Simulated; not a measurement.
# PtCoF6, a composed functional: a self-consistent calculation at fixed positions

Program: an electronic-structure code (development build), plane waves with its own PAW datasets. The cell is strained, with displaced atoms. It was generated, and needn't be a real material.

## Input

Lengths are in Å, energies in eV and positions fractional. Keys for the starting density, mixing and convergence are left out.

```yaml
crystal:
  lattice:
    - [5.122144, 0.086522, -0.006543]
    - [-2.486142, 4.265153, -0.021697]
    - [-0.055977, -2.898817, 4.693973]
  atoms:
    - { symbol: Pt, position: [0.0039, 0.004584, 0.003795] }
    - { symbol: Co, position: [0.505295, 0.99711, 0.492641] }
    - { symbol: F, position: [0.230253, 0.868061, 0.743081] }
    - { symbol: F, position: [0.873626, 0.110025, 0.753554] }
    - { symbol: F, position: [0.642979, 0.520068, 0.755593] }
    - { symbol: F, position: [0.768718, 0.126377, 0.249375] }
    - { symbol: F, position: [0.135925, 0.887846, 0.244218] }
    - { symbol: F, position: [0.35532, 0.472192, 0.24171] }
kpoints:
  mp_grid: { grid: [4, 5, 4], shift: [0.5, 0.0, 0.0] }
magnetization:
  spin_polarized: false
scf:
  occupations: { method: fermi_dirac, width: 0.1456 }
  lower_state_search: "off"
hamiltonian:
  pseudopotentials: { kind: paw }
  xc:
    exchange: { pbe: { weight: 1.0, kappa: 1.13, mu: 0.1787 } }
    correlation: pbesol
basis:
  ecutwfc: 420
```

## Result

- Free energy: -22431.8454 eV per cell, -2803.9807 eV per atom (its zero depends on the PAW datasets)
- Energy extrapolated to zero smearing: -22431.6463 eV per cell
- Valence electrons: 77
- k-points at the start of the run: 40
- Spin: not polarised

Electrons near each atom are the smooth valence density's integral over a sphere (radii in Å: Pt 1.40, Co 1.39, F 0.96). The spheres may overlap, only waves up to 11 Å⁻¹ are summed, and the values aren't ionic charges.

| Atom | Electrons |
|---|---|
| Pt 1 | 17.98 |
| Co 2 | 16.55 |
| F 3 | 6.71 |
| F 4 | 6.75 |
| F 5 | 6.75 |
| F 6 | 6.73 |
| F 7 | 6.76 |
| F 8 | 6.79 |

Long-wave Fourier components of the smooth valence density, as the integral over the cell of the density times exp(-iG·r), in electrons:

| h k l | d, Å | Re | Im |
|---|---|---|---|
| 0 0 1 | 4.677 | 0.15 | -0.97 |
| 1 0 0 | 4.248 | 1.48 | -0.15 |
| 1 -1 0 | 4.138 | 0.89 | 0.68 |
| 0 1 -1 | 4.130 | 1.60 | 0.30 |
| 1 0 -1 | 3.783 | 32.2 | -1.20 |
| 1 -1 1 | 3.695 | 31.8 | 0.04 |
| 0 1 0 | 3.652 | 31.2 | -0.18 |
| 1 0 1 | 2.749 | 16.1 | 0.01 |
| 0 1 -2 | 2.735 | 16.1 | -0.34 |
| 1 -1 -1 | 2.722 | 17.2 | -0.85 |
| 2 -1 0 | 2.560 | 6.12 | -0.62 |
| 1 1 -1 | 2.542 | 7.57 | -1.17 |
| 1 -2 1 | 2.468 | 7.14 | 0.30 |
| 1 0 -2 | 2.385 | -2.80 | 1.80 |

This state isn't known to be the ground state. Spin polarisation was switched off, and a magnetic state may lie much lower.
